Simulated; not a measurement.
# Nd4Pb2Zn10, PBE: a self-consistent calculation at fixed positions

Program: an electronic-structure code (development build), plane waves with its own PAW datasets. The cell is strained, with displaced atoms. It was generated, and needn't be a real material.

## Input

Lengths are in Å, energies in eV and positions fractional. Keys for the starting density, mixing and convergence are left out.

```yaml
crystal:
  lattice:
    - [4.43954, -0.026865, 0.049961]
    - [2.269839, -8.54498, -0.008376]
    - [-0.102161, -0.036598, -9.363727]
  atoms:
    - { symbol: Nd, position: [0.750964, 0.407444, 0.755336] }
    - { symbol: Nd, position: [0.188736, 0.575582, 0.258149] }
    - { symbol: Nd, position: [0.012512, 0.00328, 0.007629] }
    - { symbol: Nd, position: [0.961436, 0.998906, 0.51111] }
    - { symbol: Pb, position: [0.416974, 0.108705, 0.745433] }
    - { symbol: Pb, position: [0.554001, 0.894593, 0.240246] }
    - { symbol: Zn, position: [0.21055, 0.616313, 0.873503] }
    - { symbol: Zn, position: [0.788401, 0.367463, 0.382335] }
    - { symbol: Zn, position: [0.830991, 0.367304, 0.103592] }
    - { symbol: Zn, position: [0.202499, 0.606693, 0.613944] }
    - { symbol: Zn, position: [0.33809, 0.321645, 0.988216] }
    - { symbol: Zn, position: [0.679714, 0.679069, 0.488082] }
    - { symbol: Zn, position: [0.642623, 0.684646, 0.005794] }
    - { symbol: Zn, position: [0.359958, 0.284403, 0.515504] }
    - { symbol: Zn, position: [0.60466, 0.78248, 0.760943] }
    - { symbol: Zn, position: [0.39836, 0.193735, 0.238077] }
kpoints:
  mp_grid: { grid: [4, 2, 2], shift: [0.5, 0.0, 0.0] }
magnetization:
  spin_polarized: false
scf:
  occupations: { method: fermi_dirac }
  lower_state_search: "off"
hamiltonian:
  pseudopotentials: { kind: paw }
  xc: pbe
basis:
  ecutwfc: 420
```

## Result

- Free energy: -86325.2546 eV per cell, -5395.3284 eV per atom (its zero depends on the PAW datasets)
- Energy extrapolated to zero smearing: -86323.9291 eV per cell
- Valence electrons: 204
- k-points at the start of the run: 8
- Spin: not polarised

Electrons near each atom are the smooth valence density's integral over a sphere (radii in Å: Nd 1.40, Pb 1.40, Zn 1.40). The spheres may overlap, only waves up to 11 Å⁻¹ are summed, and the values aren't ionic charges.

| Atom | Electrons |
|---|---|
| Nd 1 | 11.52 |
| Nd 2 | 11.48 |
| Nd 3 | 11.46 |
| Nd 4 | 11.46 |
| Pb 5 | 12.23 |
| Pb 6 | 12.22 |
| Zn 7 | 11.37 |
| Zn 8 | 11.26 |
| Zn 9 | 11.34 |
| Zn 10 | 11.34 |
| Zn 11 | 11.36 |
| Zn 12 | 11.24 |
| Zn 13 | 11.30 |
| Zn 14 | 11.31 |
| Zn 15 | 11.21 |
| Zn 16 | 11.27 |

Long-wave Fourier components of the smooth valence density, as its integral over the cell times exp(-iG·r), in electrons:

| h k l | d, Å | Re | Im |
|---|---|---|---|
| 0 0 1 | 9.362 | 1.94 | 2.04 |
| 0 1 0 | 8.531 | -19.9 | -3.92 |
| 0 1 1 | 6.331 | -12.4 | -2.61 |
| 0 1 -1 | 6.280 | 10.9 | 3.30 |
| 0 0 2 | 4.681 | 3.82 | -1.92 |
| 1 1 0 | 4.308 | -16.6 | 0.32 |
| 1 0 0 | 4.283 | -21.7 | 0.53 |
| 0 2 0 | 4.265 | -11.3 | -4.69 |
| 0 1 2 | 4.118 | -8.84 | -7.37 |
| 0 1 -2 | 4.090 | -1.10 | 3.75 |
| 1 1 -1 | 3.943 | 2.75 | -10.8 |
| 1 0 -1 | 3.930 | -6.49 | 0.01 |
| 0 2 1 | 3.893 | 17.0 | 5.10 |
| 1 1 1 | 3.885 | -2.29 | -2.45 |

This state isn't known to be the ground state.
